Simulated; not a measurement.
# FeCo, PBE: a self-consistent calculation at fixed positions

Program: an electronic-structure code (development build), plane waves with its own PAW datasets. The cell is a known structure type with other elements put in, at an estimated volume, with no exact symmetry. It was generated, and needn't be a real material.

## Input

Lengths are in Å, energies in eV and positions fractional. Keys for the starting density, mixing and convergence are left out.

```yaml
crystal:
  lattice:
    - [2.47452622, -0.05247649, 0.04218141]
    - [-1.26850426, 2.26970746, 0.02390074]
    - [-0.00662782, -0.10050682, 4.09669319]
  atoms:
    - { symbol: Fe, position: [0.332699615, 0.682819069, 0.24055161], spin: 2.23, spin_axis: [0.0, 0.0, 1.0] }
    - { symbol: Co, position: [0.650922708, 0.333323932, 0.764152701], spin: 1.67, spin_axis: [0.86603, 0.0, -0.5] }
kpoints:
  mp_grid: { grid: [8, 8, 5], shift: [0.5, 0.0, 0.0] }
magnetization:
  noncollinear: true
  spin_orbit: false
scf:
  occupations: { method: gaussian, width: 0.0329 }
hamiltonian:
  pseudopotentials: { kind: paw }
  xc: pbe
basis:
  ecutwfc: 420
```

## Result

The moments were held by a constraint that the input above leaves out: spin_locking {"lock_directions": true}.

- Free energy: -9606.2066 eV per cell, -4803.1033 eV per atom (its zero depends on the PAW datasets)
- Energy extrapolated to zero smearing: -9606.2055 eV per cell
- Valence electrons: 33
- k-points at the start of the run: 160
- Spin: spinor wavefunctions
- Total spin moment of the cell: about (0.0, 0.0, 2.0) μB

Electrons near each atom are the smooth valence density's integral over a sphere (radii in Å: Fe 1.40, Co 1.39). The spheres may overlap, only waves up to 11 Å⁻¹ are summed, and the values aren't ionic charges. The spin moments are the program's own, under a smooth weight round each atom that overlaps its neighbours', so an atom can show some of a neighbour's spin and they needn't add up to the total.

| Atom | Electrons | Spin moment (x, y, z), μB |
|---|---|---|
| Fe 1 | 16.01 | 0.00, 0.00, 1.99 |
| Co 2 | 17.01 | 0.00, 0.00, 0.02 |

Long-wave Fourier components of the smooth valence density, as its integral over the cell times exp(-iG·r), in electrons:

| h k l | d, Å | Re | Im |
|---|---|---|---|
| 0 0 1 | 4.097 | 2.06 | 1.09 |
| 0 1 0 | 2.243 | -9.02 | -0.61 |
| 1 -1 0 | 2.199 | -9.60 | -2.02 |
| 1 0 0 | 2.135 | -10.3 | 0.48 |
| 0 0 2 | 2.049 | -18.0 | 0.71 |
| 0 1 -1 | 1.971 | -16.2 | 1.04 |
| 0 1 1 | 1.964 | 14.9 | -1.59 |
| 1 -1 1 | 1.950 | 14.4 | 0.59 |
| 1 -1 -1 | 1.925 | -15.4 | -1.30 |
| 1 0 1 | 1.903 | -14.9 | -1.11 |
| 1 0 -1 | 1.884 | 13.4 | 1.60 |
| 0 1 -2 | 1.516 | 4.23 | 0.97 |
| 1 -1 2 | 1.511 | 8.13 | 1.47 |
| 0 1 2 | 1.510 | 7.68 | 0.30 |
